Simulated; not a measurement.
# B5Ni2PrPd3, r2SCAN: a self-consistent calculation at fixed positions

Program: an electronic-structure code (development build), plane waves with its own PAW datasets. The cell is a stack of two films. It was generated, and needn't be a real material.

## Input

Lengths are in Å, energies in eV and positions fractional. Keys for the starting density, mixing and convergence are left out.

```yaml
crystal:
  lattice:
    - [3.450149, -0.03464, -0.002511]
    - [-0.043181, 4.335124, -0.121642]
    - [-0.006167, -0.239682, 8.689448]
  atoms:
    - { symbol: B, position: [0.621741, 0.698379, 0.257582] }
    - { symbol: B, position: [0.698786, 0.103368, 0.251053] }
    - { symbol: B, position: [0.174086, 0.193359, 0.1362] }
    - { symbol: B, position: [0.231602, 0.600397, 0.12147] }
    - { symbol: Ni, position: [0.665474, 0.89882, 0.053414] }
    - { symbol: Ni, position: [0.177215, 0.375152, 0.303566] }
    - { symbol: B, position: [0.308532, 0.745573, 0.539063] }
    - { symbol: Pr, position: [0.8114, 0.241446, 0.814602] }
    - { symbol: Pd, position: [0.278063, 0.762837, 0.819301] }
    - { symbol: Pd, position: [0.798904, 0.78214, 0.534092] }
    - { symbol: Pd, position: [0.324911, 0.284612, 0.520647] }
kpoints:
  mp_grid: { grid: [5, 4, 2], shift: [0.5, 0.0, 0.0] }
magnetization:
  spin_polarized: false
scf:
  occupations: { method: methfessel_paxton, width: 0.0685 }
  lower_state_search: "off"
hamiltonian:
  pseudopotentials: { kind: paw }
  xc: r2scan
basis:
  ecutwfc: 500
```

## Result

- Free energy: -40371.0215 eV per cell, -3670.0929 eV per atom (its zero depends on the PAW datasets)
- Energy extrapolated to zero smearing: -40371.0208 eV per cell
- Valence electrons: 118
- k-points at the start of the run: 22
- Spin: not polarised

Electrons near each atom are the smooth valence density's integral over a sphere (radii in Å: B 1.15, Ni 1.38, Pr 1.40, Pd 1.40). The spheres may overlap, only waves up to 11 Å⁻¹ are summed, and the values aren't ionic charges.

| Atom | Electrons |
|---|---|
| B 1 | 2.93 |
| B 2 | 3.06 |
| B 3 | 3.58 |
| B 4 | 2.99 |
| Ni 5 | 18.40 |
| Ni 6 | 19.40 |
| B 7 | 4.28 |
| Pr 8 | 10.63 |
| Pd 9 | 17.55 |
| Pd 10 | 18.22 |
| Pd 11 | 17.95 |

Long-wave Fourier components of the smooth valence density, as its integral over the cell times exp(-iG·r), in electrons:

| h k l | d, Å | Re | Im |
|---|---|---|---|
| 0 0 1 | 8.679 | -10.1 | 1.02 |
| 0 0 2 | 4.340 | 9.59 | 2.55 |
| 0 1 0 | 4.330 | 2.93 | 6.33 |
| 0 1 -1 | 3.963 | 29.6 | 5.39 |
| 0 1 1 | 3.791 | 1.10 | 19.9 |
| 1 0 0 | 3.450 | -3.98 | -8.17 |
| 1 0 -1 | 3.208 | -3.26 | 14.0 |
| 1 0 1 | 3.203 | -8.20 | 8.98 |
| 0 1 -2 | 3.154 | 6.14 | 22.5 |
| 0 1 2 | 2.983 | 22.1 | -1.02 |
| 0 0 3 | 2.893 | -19.6 | 3.96 |
| 1 -1 0 | 2.725 | 11.0 | 27.3 |
| 1 0 -2 | 2.703 | -28.7 | 12.0 |
| 1 0 2 | 2.697 | 7.41 | 25.8 |

This state isn't known to be the ground state.
